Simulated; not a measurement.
# Se8Re4, a composed functional: a self-consistent calculation at fixed positions

Program: an electronic-structure code (development build), plane waves with its own PAW datasets. The cell is strained, with displaced atoms. It was generated, and needn't be a real material.

## Input

Lengths are in Å, energies in eV and positions fractional. Keys for the starting density, mixing and convergence are left out.

```yaml
crystal:
  lattice:
    - [6.577325, -0.084048, 0.030087]
    - [-1.743923, 6.202305, 0.010879]
    - [-0.140065, -3.293126, 5.649157]
  atoms:
    - { symbol: Se, position: [0.720586, 0.470318, 0.11604] }
    - { symbol: Se, position: [0.285678, 0.505642, 0.867117] }
    - { symbol: Se, position: [0.20786, 0.490762, 0.357602] }
    - { symbol: Se, position: [0.776917, 0.506857, 0.64012] }
    - { symbol: Re, position: [0.503536, 0.305518, 0.293652] }
    - { symbol: Re, position: [0.484072, 0.691104, 0.665136] }
    - { symbol: Se, position: [0.197883, 0.012825, 0.366699] }
    - { symbol: Se, position: [0.764422, 0.044594, 0.642349] }
    - { symbol: Re, position: [0.466994, 0.714094, 0.285378] }
    - { symbol: Re, position: [0.495593, 0.237102, 0.704295] }
    - { symbol: Se, position: [0.687096, 0.962084, 0.104347] }
    - { symbol: Se, position: [0.295042, 0.98419, 0.877159] }
kpoints:
  mp_grid: { grid: [3, 4, 3], shift: [0.0, 0.5, 0.0] }
magnetization:
  spin_polarized: false
scf:
  occupations: { method: fermi_dirac, width: 0.0175 }
  lower_state_search: "off"
hamiltonian:
  pseudopotentials: { kind: paw }
  xc: { exchange: rpbe, correlation: none }
basis:
  ecutwfc: 420
```

## Result

- Free energy: -86455.4219 eV per cell, -7204.6185 eV per atom (its zero depends on the PAW datasets)
- Energy extrapolated to zero smearing: -86455.4219 eV per cell
- Valence electrons: 188
- k-points at the start of the run: 18
- Spin: not polarised

Electrons near each atom are the smooth valence density's integral over a sphere (radii in Å: Se 1.40, Re 1.40). The spheres may overlap, only waves up to 11 Å⁻¹ are summed, and the values aren't ionic charges.

| Atom | Electrons |
|---|---|
| Se 1 | 15.56 |
| Se 2 | 15.54 |
| Se 3 | 15.92 |
| Se 4 | 15.43 |
| Re 5 | 14.26 |
| Re 6 | 14.32 |
| Se 7 | 15.16 |
| Se 8 | 15.30 |
| Re 9 | 14.23 |
| Re 10 | 14.10 |
| Se 11 | 15.21 |
| Se 12 | 15.38 |

Long-wave Fourier components of the smooth valence density, as its integral over the cell times exp(-iG·r), in electrons:

| h k l | d, Å | Re | Im |
|---|---|---|---|
| 1 0 0 | 6.214 | -54.2 | -3.43 |
| 0 0 1 | 5.660 | -10.7 | 1.22 |
| 0 1 -1 | 5.499 | 2.29 | -0.88 |
| 0 1 0 | 5.348 | -11.0 | -2.94 |
| 1 -1 0 | 4.931 | 0.26 | 1.48 |
| 1 0 -1 | 4.600 | 2.56 | 4.61 |
| 1 -1 1 | 4.513 | -3.80 | -8.25 |
| 1 0 1 | 3.864 | -8.74 | 0.36 |
| 1 1 -1 | 3.811 | -3.48 | 1.34 |
| 1 1 0 | 3.522 | 9.96 | -1.23 |
| 0 1 -2 | 3.268 | 8.45 | 2.98 |
| 1 -1 -1 | 3.234 | -5.24 | 4.93 |
| 2 -1 0 | 3.177 | 1.96 | -8.34 |
| 0 1 1 | 3.174 | 5.33 | 6.12 |

This state isn't known to be the ground state.
